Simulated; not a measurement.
# In2Ni3S2, a composed functional: a self-consistent calculation at fixed positions

Program: an electronic-structure code (development build), plane waves with its own PAW datasets. The cell is a known structure type with other elements put in, at an estimated volume. It was generated, and needn't be a real material.

## Input

Lengths are in Å, energies in eV and positions fractional. Keys for the starting density, mixing and convergence are left out.

```yaml
crystal:
  lattice:
    - [0.0, -2.996104, 4.303437]
    - [2.537781, -1.592566, -4.303437]
    - [2.879583, 1.592566, 4.303437]
  atoms:
    - { symbol: In, position: [0.0, 0.0, 0.0] }
    - { symbol: Ni, position: [0.0, 0.5, 0.5] }
    - { symbol: Ni, position: [0.5, 0.0, 0.5] }
    - { symbol: Ni, position: [0.0, 0.0, 0.5] }
    - { symbol: S, position: [0.721, 0.279, 0.837] }
    - { symbol: S, position: [0.279, 0.721, 0.163] }
    - { symbol: In, position: [0.5, 0.5, 0.5] }
kpoints:
  mp_grid: { grid: [3, 3, 2], shift: [0, 0, 0] }
magnetization:
  spin_polarized: false
scf:
  occupations: { method: gaussian, width: 0.0419 }
hamiltonian:
  pseudopotentials: { kind: paw }
  xc:
    exchange: pbe
    correlation: pbe
    exx: { coeff: 0.123, omega: 0.243 }
total_charge: 1
basis:
  ecutwfc: 420
```

## Result

The hybrid ran on the mesh above. Its free energy and density were then corrected to a 4×4×4 mesh, by adding the change that a PBE run showed between the two meshes.

- Free energy: -30536.5153 eV per cell, -4362.3593 eV per atom (its zero depends on the PAW datasets)
- Valence electrons: 91
- k-points at the start of the run: 8
- Spin: not polarised

Electrons near each atom are the smooth valence density's integral over a sphere (radii in Å: In 1.40, Ni 1.38, S 1.32). The spheres may overlap, only waves up to 11 Å⁻¹ are summed, and the values aren't ionic charges.

| Atom | Electrons |
|---|---|
| In 1 | 11.28 |
| Ni 2 | 18.13 |
| Ni 3 | 18.13 |
| Ni 4 | 18.13 |
| S 5 | 5.54 |
| S 6 | 5.54 |
| In 7 | 11.45 |

Long-wave Fourier components of the smooth valence density, as its integral over the cell times exp(-iG·r), in electrons:

| h k l | d, Å | Re | Im |
|---|---|---|---|
| 0 0 1 | 4.492 | -43.0 | 0.00 |
| 1 -1 1 | 4.303 | 14.1 | 0.00 |
| 0 1 0 | 4.303 | 14.1 | 0.00 |
| 1 0 0 | 4.303 | 14.1 | 0.00 |
| 1 0 1 | 3.766 | -3.66 | 0.00 |
| 1 -1 0 | 3.766 | -3.63 | 0.00 |
| 0 1 -1 | 3.766 | -3.66 | 0.00 |
| 0 1 1 | 2.706 | 3.87 | 0.00 |
| 1 -1 2 | 2.706 | 3.85 | 0.00 |
| 1 0 -1 | 2.706 | 3.87 | 0.00 |
| 1 1 0 | 2.622 | 4.48 | 0.00 |
| 2 -1 1 | 2.622 | 4.48 | 0.00 |
| 1 -2 1 | 2.622 | 4.48 | 0.00 |
| 1 0 2 | 2.318 | 9.39 | 0.00 |

This state isn't known to be the ground state.
